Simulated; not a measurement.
# La2B4C4, HSE06: a self-consistent calculation at fixed positions

Program: an electronic-structure code (development build), plane waves with its own PAW datasets. The cell is strained, with displaced atoms. It was generated, and needn't be a real material.

## Input

Lengths are in Å, energies in eV and positions fractional. Keys for the starting density, mixing and convergence are left out.

```yaml
crystal:
  lattice:
    - [5.423509, 0.057135, 0.021951]
    - [0.057135, 5.403813, 0.053081]
    - [0.016086, 0.038899, 4.025815]
  atoms:
    - { symbol: La, position: [0.996641, 0.005688, 0.976953] }
    - { symbol: La, position: [0.488132, 0.490481, 0.993125] }
    - { symbol: B, position: [0.35941, 0.864921, 0.488275] }
    - { symbol: B, position: [0.136421, 0.367786, 0.49383] }
    - { symbol: B, position: [0.642788, 0.136368, 0.490937] }
    - { symbol: B, position: [0.853016, 0.635226, 0.495087] }
    - { symbol: C, position: [0.152554, 0.665829, 0.517738] }
    - { symbol: C, position: [0.352435, 0.167729, 0.492742] }
    - { symbol: C, position: [0.846176, 0.330426, 0.5019] }
    - { symbol: C, position: [0.65883, 0.843403, 0.508859] }
kpoints:
  mp_grid: { grid: [2, 2, 3], shift: [0, 0, 0] }
magnetization:
  spin_polarized: false
scf:
  occupations: { method: fermi_dirac, width: 0.0141 }
hamiltonian:
  pseudopotentials: { kind: paw }
  xc: hse06
basis:
  ecutwfc: 420
```

## Result

The hybrid ran on the mesh above. Its free energy and density were then corrected to a 4×4×5 mesh, by adding the change that a PBE run showed between the two meshes.

- Free energy: -14141.4336 eV per cell, -1414.1434 eV per atom (its zero depends on the PAW datasets)
- Valence electrons: 50
- k-points at the start of the run: 8
- Spin: not polarised

Electrons near each atom are the smooth valence density's integral over a sphere (radii in Å: La 1.40, B 1.15, C 1.06). The spheres may overlap, only waves up to 11 Å⁻¹ are summed, and the values aren't ionic charges.

| Atom | Electrons |
|---|---|
| La 1 | 8.23 |
| La 2 | 8.22 |
| B 3 | 3.61 |
| B 4 | 3.72 |
| B 5 | 3.85 |
| B 6 | 3.66 |
| C 7 | 4.22 |
| C 8 | 4.25 |
| C 9 | 4.27 |
| C 10 | 4.29 |

Long-wave Fourier components of the smooth valence density, as its integral over the cell times exp(-iG·r), in electrons:

| h k l | d, Å | Re | Im |
|---|---|---|---|
| 1 0 0 | 5.423 | 0.01 | -0.14 |
| 0 1 0 | 5.402 | 0.19 | -0.89 |
| 0 0 1 | 4.025 | -8.04 | 1.18 |
| 1 1 0 | 3.868 | 4.96 | 1.07 |
| 1 -1 0 | 3.788 | 4.57 | 0.49 |
| 0 1 1 | 3.258 | -0.58 | -0.02 |
| 1 0 1 | 3.244 | -0.06 | 0.24 |
| 1 0 -1 | 3.220 | 0.00 | -1.16 |
| 0 1 -1 | 3.198 | 0.24 | -0.53 |
| 1 1 1 | 2.816 | 11.4 | 0.94 |
| 1 -1 -1 | 2.770 | 11.7 | -0.35 |
| 1 1 -1 | 2.762 | 11.5 | -0.67 |
| 1 -1 1 | 2.747 | 11.0 | 0.68 |
| 2 0 0 | 2.711 | 2.34 | 0.68 |

This state isn't known to be the ground state.
